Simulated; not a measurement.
# Te2Ga2Lu7, PBE: a self-consistent calculation at fixed positions

Program: an electronic-structure code (development build), plane waves with its own PAW datasets. The cell is disordered. It was generated, and needn't be a real material.

## Input

Lengths are in Å, energies in eV and positions fractional. Keys for the starting density, mixing and convergence are left out.

```yaml
crystal:
  lattice:
    - [5.541812, 0.506743, 0.811147]
    - [0.116971, 6.332898, 0.800579]
    - [-1.755107, -0.003178, 8.719094]
  atoms:
    - { symbol: Te, position: [0.899761, 0.656732, 0.798205] }
    - { symbol: Ga, position: [0.333817, 0.15855, 0.478559] }
    - { symbol: Ga, position: [0.911336, 0.436212, 0.347836] }
    - { symbol: Te, position: [0.95993, 0.321718, 0.638129] }
    - { symbol: Lu, position: [0.359409, 0.027883, 0.17653] }
    - { symbol: Lu, position: [0.400402, 0.510092, 0.250679] }
    - { symbol: Lu, position: [0.886529, 0.791185, 0.109091] }
    - { symbol: Lu, position: [0.452956, 0.208295, 0.79169] }
    - { symbol: Lu, position: [0.466587, 0.703437, 0.576623] }
    - { symbol: Lu, position: [0.882963, 0.982857, 0.438462] }
    - { symbol: Lu, position: [0.841282, 0.307292, 0.048726] }
kpoints:
  mp_grid: { grid: [3, 3, 2], shift: [0.0, 0.5, 0.5] }
magnetization:
  spin_polarized: false
scf:
  occupations: { method: fermi_dirac }
  lower_state_search: "off"
hamiltonian:
  pseudopotentials: { kind: paw }
  xc: pbe
basis:
  ecutwfc: 420
```

## Result

- Free energy: -124652.4870 eV per cell, -11332.0443 eV per atom (its zero depends on the PAW datasets)
- Energy extrapolated to zero smearing: -124652.2884 eV per cell
- Valence electrons: 233
- k-points at the start of the run: 9
- Spin: not polarised

Electrons near each atom are the smooth valence density's integral over a sphere (radii in Å: Te 1.40, Ga 1.40, Lu 1.40). The spheres may overlap, only waves up to 11 Å⁻¹ are summed, and the values aren't ionic charges.

| Atom | Electrons |
|---|---|
| Te 1 | 14.22 |
| Ga 2 | 12.15 |
| Ga 3 | 12.15 |
| Te 4 | 14.29 |
| Lu 5 | 22.88 |
| Lu 6 | 22.87 |
| Lu 7 | 22.94 |
| Lu 8 | 22.76 |
| Lu 9 | 22.79 |
| Lu 10 | 22.83 |
| Lu 11 | 22.90 |

Long-wave Fourier components of the smooth valence density, as its integral over the cell times exp(-iG·r), in electrons:

| h k l | d, Å | Re | Im |
|---|---|---|---|
| 0 0 1 | 8.810 | -9.95 | -28.4 |
| 0 1 0 | 6.283 | 1.14 | -15.0 |
| 1 0 0 | 5.566 | -1.51 | 14.1 |
| 0 1 1 | 5.452 | 5.36 | -15.7 |
| 1 0 -1 | 4.859 | 16.9 | 23.1 |
| 0 1 -1 | 4.834 | -14.8 | 0.01 |
| 1 0 1 | 4.565 | 5.59 | 8.53 |
| 1 1 0 | 4.472 | -13.2 | -2.76 |
| 0 0 2 | 4.405 | -8.65 | -32.1 |
| 1 1 1 | 4.045 | -12.8 | -5.00 |
| 1 1 -1 | 3.933 | -14.0 | 30.3 |
| 1 -1 0 | 3.916 | 8.30 | -13.6 |
| 0 1 2 | 3.843 | 42.8 | 2.97 |
| 1 -1 -1 | 3.761 | -26.6 | -30.6 |

This state isn't known to be the ground state.
